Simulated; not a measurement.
# TeK2Cl6Br, r2SCAN: a self-consistent calculation at fixed positions

Program: an electronic-structure code (development build), plane waves with its own PAW datasets. The cell is a crystal's, with a point defect. It was generated, and needn't be a real material.

## Input

Lengths are in Å, energies in eV and positions fractional. Keys for the starting density, mixing and convergence are left out.

```yaml
crystal:
  lattice:
    - [0.203807, 7.596236, -0.001707]
    - [7.488238, 0.203807, 0.1905]
    - [3.711318, 3.901229, -5.19198]
  atoms:
    - { symbol: Te, position: [0.960576, 0.982975, 0.048939] }
    - { symbol: K, position: [0.274008, 0.747766, 0.510327] }
    - { symbol: K, position: [0.76007, 0.267025, 0.456661] }
    - { symbol: Cl, position: [0.247746, 0.300076, 0.467842] }
    - { symbol: Cl, position: [0.730648, 0.732827, 0.550437] }
    - { symbol: Cl, position: [0.231499, 0.262194, 0.013116] }
    - { symbol: Cl, position: [0.2532, 0.766407, 0.972124] }
    - { symbol: Cl, position: [0.762397, 0.751141, 0.995849] }
    - { symbol: Cl, position: [0.755779, 0.262958, 0.979112] }
    - { symbol: Br, position: [0.623741, 0.566816, 0.9156] }
kpoints:
  mp_grid: { grid: [3, 3, 4], shift: [0.5, 0.0, 0.5] }
magnetization:
  spin_polarized: false
scf:
  occupations: { method: fermi_dirac }
  lower_state_search: "off"
hamiltonian:
  pseudopotentials: { kind: paw }
  xc: r2scan
total_charge: -1
basis:
  ecutwfc: 500
```

## Result

- Free energy: -19376.2089 eV per cell, -1937.6209 eV per atom (its zero depends on the PAW datasets)
- Energy extrapolated to zero smearing: -19376.2076 eV per cell
- Valence electrons: 84
- k-points at the start of the run: 18
- Spin: not polarised

Electrons near each atom are the smooth valence density's integral over a sphere (radii in Å: Te 1.40, K 1.40, Cl 1.28, Br 1.40). The spheres may overlap, only waves up to 11 Å⁻¹ are summed, and the values aren't ionic charges.

| Atom | Electrons |
|---|---|
| Te 1 | 14.01 |
| K 2 | 7.77 |
| K 3 | 7.77 |
| Cl 4 | 6.22 |
| Cl 5 | 6.50 |
| Cl 6 | 6.21 |
| Cl 7 | 6.23 |
| Cl 8 | 6.33 |
| Cl 9 | 6.31 |
| Br 10 | 6.70 |

Long-wave Fourier components of the smooth valence density, as its integral over the cell times exp(-iG·r), in electrons:

| h k l | d, Å | Re | Im |
|---|---|---|---|
| 0 1 0 | 6.252 | 4.78 | 3.75 |
| 1 0 1 | 6.170 | 9.83 | 0.59 |
| 1 0 0 | 6.155 | 9.28 | 6.77 |
| 0 1 1 | 5.959 | 4.50 | -3.03 |
| 1 1 1 | 5.474 | 14.9 | -1.99 |
| 0 0 1 | 5.281 | 14.8 | -0.81 |
| 1 -1 0 | 5.186 | 14.7 | 2.87 |
| 1 1 0 | 3.870 | 14.7 | -2.18 |
| 2 0 1 | 3.794 | 15.1 | -2.78 |
| 1 -1 1 | 3.771 | 18.0 | -3.38 |
| 0 2 1 | 3.736 | 17.0 | -3.12 |
| 1 1 2 | 3.735 | 16.8 | 0.97 |
| 1 -1 -1 | 3.634 | 14.6 | -0.50 |
| 2 1 1 | 3.308 | 10.2 | 5.84 |

This state isn't known to be the ground state.
